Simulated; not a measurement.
# Pt2Bi2, r2SCAN: a self-consistent calculation at fixed positions

Program: an electronic-structure code (development build), plane waves with its own PAW datasets. The cell is strained, with displaced atoms. It was generated, and needn't be a real material.

## Input

Lengths are in Å, energies in eV and positions fractional. Keys for the starting density, mixing and convergence are left out.

```yaml
crystal:
  lattice:
    - [4.386482, -0.005713, -0.003043]
    - [-2.198189, 3.773124, 0.006076]
    - [-0.003872, 0.006691, 5.540445]
  atoms:
    - { symbol: Pt, position: [0.006936, 0.999429, 0.988326] }
    - { symbol: Pt, position: [0.063544, 0.029131, 0.476508] }
    - { symbol: Bi, position: [0.346085, 0.638242, 0.22614] }
    - { symbol: Bi, position: [0.561474, 0.283988, 0.770626] }
kpoints:
  mp_grid: { grid: [5, 5, 3], shift: [0.0, 0.5, 0.5] }
magnetization:
  spin_polarized: false
scf:
  occupations: { method: fermi_dirac }
  lower_state_search: "off"
hamiltonian:
  pseudopotentials: { kind: paw }
  xc: r2scan
basis:
  ecutwfc: 500
```

## Result

- Free energy: -49895.4113 eV per cell, -12473.8528 eV per atom (its zero depends on the PAW datasets)
- Energy extrapolated to zero smearing: -49895.3731 eV per cell
- Valence electrons: 66
- k-points at the start of the run: 38
- Spin: not polarised

Electrons near each atom are the smooth valence density's integral over a sphere (radii in Å: Pt 1.40, Bi 1.40). The spheres may overlap, only waves up to 11 Å⁻¹ are summed, and the values aren't ionic charges.

| Atom | Electrons |
|---|---|
| Pt 1 | 17.25 |
| Pt 2 | 17.14 |
| Bi 3 | 12.89 |
| Bi 4 | 13.06 |

Long-wave Fourier components of the smooth valence density, as its integral over the cell times exp(-iG·r), in electrons:

| h k l | d, Å | Re | Im |
|---|---|---|---|
| 0 0 1 | 5.540 | 3.46 | -1.09 |
| 1 -1 0 | 3.796 | 21.5 | -3.64 |
| 1 0 0 | 3.787 | 10.5 | -10.0 |
| 0 1 0 | 3.770 | 17.4 | -4.45 |
| 1 -1 -1 | 3.135 | -15.7 | 2.09 |
| 1 -1 1 | 3.128 | 15.4 | 1.94 |
| 1 0 1 | 3.127 | -11.1 | -0.31 |
| 1 0 -1 | 3.127 | 9.71 | 6.85 |
| 0 1 1 | 3.120 | 13.1 | 4.67 |
| 0 1 -1 | 3.114 | -14.5 | -0.69 |
| 0 0 2 | 2.770 | 5.84 | 4.15 |
| 1 -1 -2 | 2.240 | 13.6 | -5.28 |
| 1 0 2 | 2.236 | 21.1 | 1.77 |
| 1 0 -2 | 2.236 | 22.8 | -3.85 |

This state isn't known to be the ground state.
